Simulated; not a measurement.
# Ru4As4F4, r2SCAN: a self-consistent calculation at fixed positions

Program: an electronic-structure code (development build), plane waves with its own PAW datasets. The cell is a known structure type with other elements put in, at an estimated volume. It was generated, and needn't be a real material.

## Input

Lengths are in Å, energies in eV and positions fractional. Keys for the starting density, mixing and convergence are left out.

```yaml
crystal:
  lattice:
    - [5.338999, 0.0, 0.0]
    - [0.0, 5.338999, 0.0]
    - [0.0, 0.0, 5.338999]
  atoms:
    - { symbol: Ru, position: [0.0001, 0.0001, 0.0001] }
    - { symbol: Ru, position: [0.4999, 0.9999, 0.5001] }
    - { symbol: Ru, position: [0.5001, 0.4999, 0.9999] }
    - { symbol: Ru, position: [0.9999, 0.5001, 0.4999] }
    - { symbol: As, position: [0.6208, 0.6208, 0.6208] }
    - { symbol: As, position: [0.8792, 0.3792, 0.1208] }
    - { symbol: As, position: [0.1208, 0.8792, 0.3792] }
    - { symbol: As, position: [0.3792, 0.1208, 0.8792] }
    - { symbol: F, position: [0.3789, 0.3789, 0.3789] }
    - { symbol: F, position: [0.1211, 0.6211, 0.8789] }
    - { symbol: F, position: [0.8789, 0.1211, 0.6211] }
    - { symbol: F, position: [0.6211, 0.8789, 0.1211] }
kpoints:
  mp_grid: { grid: [4, 4, 4], shift: [0.5, 0.5, 0.5] }
magnetization:
  spin_polarized: false
scf:
  occupations: { method: fermi_dirac, width: 0.0628 }
  lower_state_search: "off"
hamiltonian:
  pseudopotentials: { kind: paw }
  xc: r2scan
basis:
  ecutwfc: 500
```

## Result

- Free energy: -46256.9668 eV per cell, -3854.7472 eV per atom (its zero depends on the PAW datasets)
- Energy extrapolated to zero smearing: -46256.9668 eV per cell
- Valence electrons: 152
- k-points at the start of the run: 4
- Spin: not polarised

Electrons near each atom are the smooth valence density's integral over a sphere (radii in Å: Ru 1.40, As 1.40, F 0.96). The spheres may overlap, only waves up to 11 Å⁻¹ are summed, and the values aren't ionic charges.

| Atom | Electrons |
|---|---|
| Ru 1 | 15.74 |
| Ru 2 | 15.74 |
| Ru 3 | 15.74 |
| Ru 4 | 15.74 |
| As 5 | 14.90 |
| As 6 | 14.90 |
| As 7 | 14.90 |
| As 8 | 14.90 |
| F 9 | 6.77 |
| F 10 | 6.77 |
| F 11 | 6.77 |
| F 12 | 6.77 |

Long-wave Fourier components of the smooth valence density, as its integral over the cell times exp(-iG·r), in electrons:

| h k l | d, Å | Re | Im |
|---|---|---|---|
| 0 1 1 | 3.775 | 0.00 | -11.4 |
| 0 1 -1 | 3.775 | 0.00 | -11.4 |
| 1 0 1 | 3.775 | 0.00 | -11.4 |
| 1 0 -1 | 3.775 | 0.00 | 11.4 |
| 1 1 0 | 3.775 | 0.00 | -11.4 |
| 1 -1 0 | 3.775 | 0.00 | -11.4 |
| 1 1 1 | 3.083 | 16.1 | -6.08 |
| 1 1 -1 | 3.083 | 16.1 | 6.08 |
| 1 -1 1 | 3.083 | 16.1 | 6.08 |
| 1 -1 -1 | 3.083 | 16.1 | -6.08 |
| 0 0 2 | 2.670 | 37.4 | 0.00 |
| 0 2 0 | 2.670 | 37.4 | 0.00 |
| 2 0 0 | 2.670 | 37.4 | 0.00 |
| 0 1 2 | 2.388 | 0.00 | 10.4 |

This state isn't known to be the ground state.
